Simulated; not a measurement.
# ClBi2O4Yb, PBE: a self-consistent calculation at fixed positions

Program: an electronic-structure code (development build), plane waves with its own PAW datasets. The cell is strained, with displaced atoms. It was generated, and needn't be a real material.

## Input

Lengths are in Å, energies in eV and positions fractional. Keys for the starting density, mixing and convergence are left out.

```yaml
crystal:
  lattice:
    - [3.853272, -0.000693, -0.000266]
    - [-0.000693, 3.853369, 2.0e-06]
    - [-0.000615, 5.0e-06, 8.927973]
  atoms:
    - { symbol: Cl, position: [0.015539, 0.997699, 0.507163] }
    - { symbol: Bi, position: [0.468624, 0.479369, 0.710083] }
    - { symbol: Bi, position: [0.486472, 0.484541, 0.278358] }
    - { symbol: O, position: [0.46829, 0.013869, 0.846594] }
    - { symbol: O, position: [0.008898, 0.484795, 0.839604] }
    - { symbol: O, position: [0.445717, 0.98337, 0.144726] }
    - { symbol: O, position: [0.002439, 0.512765, 0.153197] }
    - { symbol: Yb, position: [0.003358, 0.961545, 0.998354] }
kpoints:
  mp_grid: { grid: [5, 5, 2], shift: [0.5, 0.5, 0.5] }
magnetization:
  spin_polarized: false
scf:
  occupations: { method: fermi_dirac }
  lower_state_search: "off"
hamiltonian:
  pseudopotentials: { kind: paw }
  xc: pbe
basis:
  ecutwfc: 420
```

## Result

- Free energy: -41941.4054 eV per cell, -5242.6757 eV per atom (its zero depends on the PAW datasets)
- Energy extrapolated to zero smearing: -41941.2723 eV per cell
- Valence electrons: 85
- k-points at the start of the run: 25
- Spin: not polarised

Electrons near each atom are the smooth valence density's integral over a sphere (radii in Å: Cl 1.28, Bi 1.40, O 0.95, Yb 1.40). The spheres may overlap, only waves up to 11 Å⁻¹ are summed, and the values aren't ionic charges.

| Atom | Electrons |
|---|---|
| Cl 1 | 6.20 |
| Bi 2 | 12.75 |
| Bi 3 | 12.72 |
| O 4 | 5.67 |
| O 5 | 5.69 |
| O 6 | 5.69 |
| O 7 | 5.70 |
| Yb 8 | 22.13 |

Long-wave Fourier components of the smooth valence density, as its integral over the cell times exp(-iG·r), in electrons:

| h k l | d, Å | Re | Im |
|---|---|---|---|
| 0 0 1 | 8.928 | 23.8 | 0.68 |
| 0 0 2 | 4.464 | -1.99 | -1.83 |
| 0 1 0 | 3.853 | 3.42 | 2.33 |
| 1 0 0 | 3.853 | 4.42 | -6.64 |
| 1 0 -1 | 3.538 | 16.7 | -1.61 |
| 0 1 1 | 3.538 | 19.1 | 5.29 |
| 0 1 -1 | 3.538 | 15.7 | 4.10 |
| 1 0 1 | 3.538 | 18.0 | -0.68 |
| 0 0 3 | 2.976 | 4.82 | 0.72 |
| 1 0 -2 | 2.917 | 33.1 | 1.22 |
| 0 1 2 | 2.917 | 34.7 | 6.52 |
| 0 1 -2 | 2.917 | 32.2 | 4.46 |
| 1 0 2 | 2.917 | 31.2 | 2.81 |
| 1 -1 0 | 2.725 | 15.4 | -5.82 |

This state isn't known to be the ground state.
